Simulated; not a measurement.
# SnAs2S6K2, r2SCAN: a self-consistent calculation at fixed positions

Program: an electronic-structure code (development build), plane waves with its own PAW datasets. The cell is a slab in vacuum. It was generated, and needn't be a real material.

## Input

Lengths are in Å, energies in eV and positions fractional. Keys for the starting density, mixing and convergence are left out.

```yaml
crystal:
  lattice:
    - [6.74603, 0.0, 0.0]
    - [0.328188, -7.215627, 0.0]
    - [0.0, 0.0, 22.0158022]
  atoms:
    - { symbol: Sn, position: [0.442549, 0.032741, 0.61391368] }
    - { symbol: As, position: [0.447729, 0.146535, 0.43856172] }
    - { symbol: As, position: [0.964848, 0.974733, 0.51865124] }
    - { symbol: S, position: [0.193347, 0.247289, 0.41635977] }
    - { symbol: S, position: [0.698198, 0.223003, 0.38608632] }
    - { symbol: S, position: [0.518633, 0.275652, 0.52233437] }
    - { symbol: S, position: [0.25555, 0.790997, 0.55579806] }
    - { symbol: S, position: [0.717568, 0.790867, 0.58607875] }
    - { symbol: S, position: [0.904562, 0.760588, 0.43732797] }
    - { symbol: K, position: [0.465876, 0.645425, 0.43446292] }
    - { symbol: K, position: [0.925233, 0.37177, 0.52112777] }
kpoints:
  mp_grid: { grid: [3, 3, 1], shift: [0.5, 0.5, 0.0] }
magnetization:
  spin_polarized: false
scf:
  occupations: { method: fermi_dirac }
  lower_state_search: "off"
hamiltonian:
  pseudopotentials: { kind: paw }
  xc: r2scan
efield:
  axis: 3
  dipole_correction: true
basis:
  ecutwfc: 500
```

## Result

- Free energy: -24289.7841 eV per cell, -2208.1622 eV per atom (its zero depends on the PAW datasets)
- Energy extrapolated to zero smearing: -24289.6773 eV per cell
- Valence electrons: 98
- k-points at the start of the run: 5
- Spin: not polarised

Electrons near each atom are the smooth valence density's integral over a sphere (radii in Å: Sn 1.40, As 1.40, S 1.32, K 1.40). The spheres may overlap, only waves up to 11 Å⁻¹ are summed, and the values aren't ionic charges.

| Atom | Electrons |
|---|---|
| Sn 1 | 12.10 |
| As 2 | 14.90 |
| As 3 | 13.73 |
| S 4 | 5.66 |
| S 5 | 5.26 |
| S 6 | 5.44 |
| S 7 | 5.21 |
| S 8 | 5.14 |
| S 9 | 5.11 |
| K 10 | 7.81 |
| K 11 | 7.88 |

Long-wave Fourier components of the smooth valence density, as its integral over the cell times exp(-iG·r), in electrons:

| h k l | d, Å | Re | Im |
|---|---|---|---|
| 0 0 1 | 22.016 | -87.3 | -0.41 |
| 0 0 2 | 11.008 | 60.1 | 1.88 |
| 0 0 3 | 7.339 | -27.8 | -4.37 |
| 0 1 0 | 7.216 | 27.0 | -10.8 |
| 0 1 1 | 6.857 | -30.2 | 16.9 |
| 0 1 -1 | 6.857 | -15.8 | 1.49 |
| 1 0 0 | 6.739 | -13.5 | -0.28 |
| 1 0 1 | 6.444 | 9.90 | 0.00 |
| 1 0 -1 | 6.444 | 8.40 | 0.07 |
| 0 1 2 | 6.035 | 24.5 | -16.7 |
| 0 1 -2 | 6.035 | 1.66 | 6.04 |
| 1 0 2 | 5.747 | 1.84 | -1.80 |
| 1 0 -2 | 5.747 | 1.54 | 3.31 |
| 0 0 4 | 5.504 | 1.89 | 6.55 |

This state isn't known to be the ground state.
